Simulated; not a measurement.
# Na2Sn4As4, PBE: a self-consistent calculation at fixed positions

Program: an electronic-structure code (development build), plane waves with its own PAW datasets. The cell is strained, with displaced atoms. It was generated, and needn't be a real material.

## Input

Lengths are in Å, energies in eV and positions fractional. Keys for the starting density, mixing and convergence are left out.

```yaml
crystal:
  lattice:
    - [5.874359, 3.422165, -0.135298]
    - [-1.972016, 3.446234, -0.042794]
    - [1.851972, 0.966031, 9.048725]
  atoms:
    - { symbol: Na, position: [0.998023, 0.005321, 0.994662] }
    - { symbol: Na, position: [0.504801, 0.489928, 0.996232] }
    - { symbol: Sn, position: [0.285417, 0.500593, 0.626509] }
    - { symbol: Sn, position: [0.789237, 0.004731, 0.63319] }
    - { symbol: Sn, position: [0.207289, 0.003177, 0.371834] }
    - { symbol: Sn, position: [0.713052, 0.501931, 0.369401] }
    - { symbol: As, position: [0.09986, 0.490635, 0.215791] }
    - { symbol: As, position: [0.599608, 0.006077, 0.220677] }
    - { symbol: As, position: [0.404716, 0.998789, 0.775376] }
    - { symbol: As, position: [0.908101, 0.506927, 0.767542] }
kpoints:
  mp_grid: { grid: [3, 5, 2], shift: [0.5, 0.0, 0.0] }
magnetization:
  spin_polarized: false
scf:
  occupations: { method: fermi_dirac }
  lower_state_search: "off"
hamiltonian:
  pseudopotentials: { kind: paw }
  xc: pbe
basis:
  ecutwfc: 420
```

## Result

- Free energy: -46496.2612 eV per cell, -4649.6261 eV per atom (its zero depends on the PAW datasets)
- Energy extrapolated to zero smearing: -46496.2192 eV per cell
- Valence electrons: 134
- k-points at the start of the run: 16
- Spin: not polarised

Electrons near each atom are the smooth valence density's integral over a sphere (radii in Å: Na 1.40, Sn 1.40, As 1.40). The spheres may overlap, only waves up to 11 Å⁻¹ are summed, and the values aren't ionic charges.

| Atom | Electrons |
|---|---|
| Na 1 | 8.26 |
| Na 2 | 8.26 |
| Sn 3 | 12.30 |
| Sn 4 | 12.33 |
| Sn 5 | 12.26 |
| Sn 6 | 12.28 |
| As 7 | 14.10 |
| As 8 | 14.12 |
| As 9 | 14.13 |
| As 10 | 14.21 |

Long-wave Fourier components of the smooth valence density, as the integral over the cell of the density times exp(-iG·r), in electrons:

| h k l | d, Å | Re | Im |
|---|---|---|---|
| 0 0 1 | 9.087 | -9.11 | 0.81 |
| 1 0 0 | 6.655 | 0.86 | 0.12 |
| 1 0 1 | 5.987 | -0.49 | 0.55 |
| 1 0 -1 | 4.910 | -0.70 | -0.23 |
| 0 0 2 | 4.543 | -33.9 | -2.14 |
| 1 0 2 | 4.173 | -0.22 | -2.11 |
| 0 1 0 | 3.970 | 0.02 | -1.59 |
| 0 1 -1 | 3.667 | 1.91 | -0.91 |
| 0 1 1 | 3.610 | -1.09 | -0.35 |
| 1 0 -2 | 3.438 | -0.37 | 0.24 |
| 1 1 0 | 3.428 | -13.7 | 0.84 |
| 1 -1 0 | 3.391 | -13.0 | 0.41 |
| 2 0 1 | 3.355 | -14.1 | 0.54 |
| 2 0 0 | 3.327 | -2.49 | -1.28 |

This state isn't known to be the ground state.
